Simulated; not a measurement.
# V3Co4Si4, LDA: a self-consistent calculation at fixed positions

Program: an electronic-structure code (development build), plane waves with its own PAW datasets. The cell is a crystal's, with a point defect. It was generated, and needn't be a real material.

## Input

Lengths are in Å, energies in eV and positions fractional. Keys for the starting density, mixing and convergence are left out.

```yaml
crystal:
  lattice:
    - [5.957751, 0.014698, -0.01378]
    - [0.008879, 3.587306, -0.004365]
    - [-0.015868, -0.00832, 6.820991]
  atoms:
    - { symbol: V, position: [0.029295, 0.230987, 0.813419] }
    - { symbol: V, position: [0.47632, 0.746489, 0.319773] }
    - { symbol: V, position: [0.978635, 0.758973, 0.183964] }
    - { symbol: Co, position: [0.151061, 0.262109, 0.446031] }
    - { symbol: Co, position: [0.363939, 0.763564, 0.945911] }
    - { symbol: Co, position: [0.645319, 0.272952, 0.071863] }
    - { symbol: Co, position: [0.850965, 0.727542, 0.549378] }
    - { symbol: Si, position: [0.260882, 0.222835, 0.130043] }
    - { symbol: Si, position: [0.233413, 0.75654, 0.628433] }
    - { symbol: Si, position: [0.779992, 0.252926, 0.373018] }
    - { symbol: Si, position: [0.729459, 0.760393, 0.8722] }
kpoints:
  mp_grid: { grid: [3, 5, 3], shift: [0.0, 0.5, 0.0] }
magnetization:
  spin_polarized: false
scf:
  occupations: { method: fermi_dirac, width: 0.055 }
  lower_state_search: "off"
hamiltonian:
  pseudopotentials: { kind: paw }
  xc: lda
basis:
  ecutwfc: 420
```

## Result

- Free energy: -31270.9187 eV per cell, -2842.8108 eV per atom (its zero depends on the PAW datasets)
- Energy extrapolated to zero smearing: -31270.8541 eV per cell
- Valence electrons: 123
- k-points at the start of the run: 23
- Spin: not polarised

Electrons near each atom are the smooth valence density's integral over a sphere (radii in Å: V 1.40, Co 1.39, Si 1.40). The spheres may overlap, only waves up to 11 Å⁻¹ are summed, and the values aren't ionic charges.

| Atom | Electrons |
|---|---|
| V 1 | 12.28 |
| V 2 | 12.30 |
| V 3 | 12.38 |
| Co 4 | 17.36 |
| Co 5 | 17.23 |
| Co 6 | 17.27 |
| Co 7 | 17.30 |
| Si 8 | 4.18 |
| Si 9 | 3.90 |
| Si 10 | 4.24 |
| Si 11 | 3.80 |

Long-wave Fourier components of the smooth valence density, as its integral over the cell times exp(-iG·r), in electrons:

| h k l | d, Å | Re | Im |
|---|---|---|---|
| 0 0 1 | 6.821 | 3.45 | -12.6 |
| 1 0 0 | 5.958 | 10.1 | -1.85 |
| 1 0 -1 | 4.497 | -24.7 | -9.07 |
| 1 0 1 | 4.477 | -19.1 | 10.0 |
| 0 1 0 | 3.587 | -1.88 | 9.33 |
| 0 0 2 | 3.410 | 21.6 | 5.22 |
| 0 1 -1 | 3.178 | 1.03 | -4.45 |
| 0 1 1 | 3.172 | 4.89 | -1.24 |
| 1 1 0 | 3.080 | -1.93 | -12.2 |
| 1 -1 0 | 3.067 | 2.77 | 5.58 |
| 2 0 0 | 2.979 | 6.71 | 2.08 |
| 1 0 -2 | 2.966 | -30.0 | 5.51 |
| 1 0 2 | 2.954 | 19.4 | -5.10 |
| 1 1 -1 | 2.812 | 25.4 | 3.66 |

This state isn't known to be the ground state.
